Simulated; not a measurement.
# Sb2F6, a composed functional: a self-consistent calculation at fixed positions

Program: an electronic-structure code (development build), plane waves with its own PAW datasets. The cell is a known structure type with other elements put in, at an estimated volume, with no exact symmetry. It was generated, and needn't be a real material.

## Input

Lengths are in Å, energies in eV and positions fractional. Keys for the starting density, mixing and convergence are left out.

```yaml
crystal:
  lattice:
    - [2.40620938, 3.68379789, -0.06788041]
    - [2.45963873, -3.71925022, 0.05251726]
    - [0.02253248, 0.11717071, -7.15979444]
  atoms:
    - { symbol: Sb, position: [0.207389, 0.77979, 0.74818] }
    - { symbol: Sb, position: [0.8016, 0.211933, 0.25267] }
    - { symbol: F, position: [0.612544, 0.70069, 0.753442] }
    - { symbol: F, position: [0.711423, 0.60777, 0.248391] }
    - { symbol: F, position: [0.031916, 0.444801, 0.93318] }
    - { symbol: F, position: [0.039058, 0.438665, 0.563747] }
    - { symbol: F, position: [0.448976, 0.047556, 0.073846] }
    - { symbol: F, position: [0.445873, 0.035524, 0.424547] }
kpoints:
  mp_grid: { grid: [5, 5, 3], shift: [0.5, 0.5, 0.5] }
magnetization:
  spin_polarized: false
scf:
  occupations: { method: fermi_dirac }
  lower_state_search: "off"
hamiltonian:
  pseudopotentials: { kind: paw }
  xc:
    exchange: { pbe: { weight: 1.0, kappa: 0.957, mu: 0.1212 } }
    correlation: pbesol
basis:
  ecutwfc: 420
```

## Result

- Free energy: -17617.9022 eV per cell, -2202.2378 eV per atom (its zero depends on the PAW datasets)
- Energy extrapolated to zero smearing: -17617.9022 eV per cell
- Valence electrons: 72
- k-points at the start of the run: 38
- Spin: not polarised

Electrons near each atom are the smooth valence density's integral over a sphere (radii in Å: Sb 1.40, F 0.96). The spheres may overlap, only waves up to 11 Å⁻¹ are summed, and the values aren't ionic charges.

| Atom | Electrons |
|---|---|
| Sb 1 | 13.39 |
| Sb 2 | 13.43 |
| F 3 | 6.72 |
| F 4 | 6.72 |
| F 5 | 6.73 |
| F 6 | 6.74 |
| F 7 | 6.73 |
| F 8 | 6.76 |

Long-wave Fourier components of the smooth valence density, as the integral over the cell of the density times exp(-iG·r), in electrons:

| h k l | d, Å | Re | Im |
|---|---|---|---|
| 0 0 1 | 7.157 | -0.14 | -0.76 |
| 0 1 0 | 4.093 | -1.71 | 2.16 |
| 1 0 0 | 4.038 | 0.41 | 2.98 |
| 1 -1 0 | 3.700 | -27.4 | 0.42 |
| 0 0 2 | 3.578 | -16.6 | 0.46 |
| 0 1 -1 | 3.572 | 20.6 | 7.16 |
| 1 0 1 | 3.553 | 19.7 | 6.34 |
| 0 1 1 | 3.534 | -21.0 | -7.09 |
| 1 0 -1 | 3.482 | -20.0 | -5.45 |
| 1 -1 1 | 3.331 | -2.31 | -0.35 |
| 1 -1 -1 | 3.244 | 2.92 | -0.94 |
| 0 1 -2 | 2.711 | 1.36 | -12.2 |
| 1 0 2 | 2.710 | 0.79 | -11.6 |
| 0 1 2 | 2.678 | 1.20 | -12.1 |

This state isn't known to be the ground state.
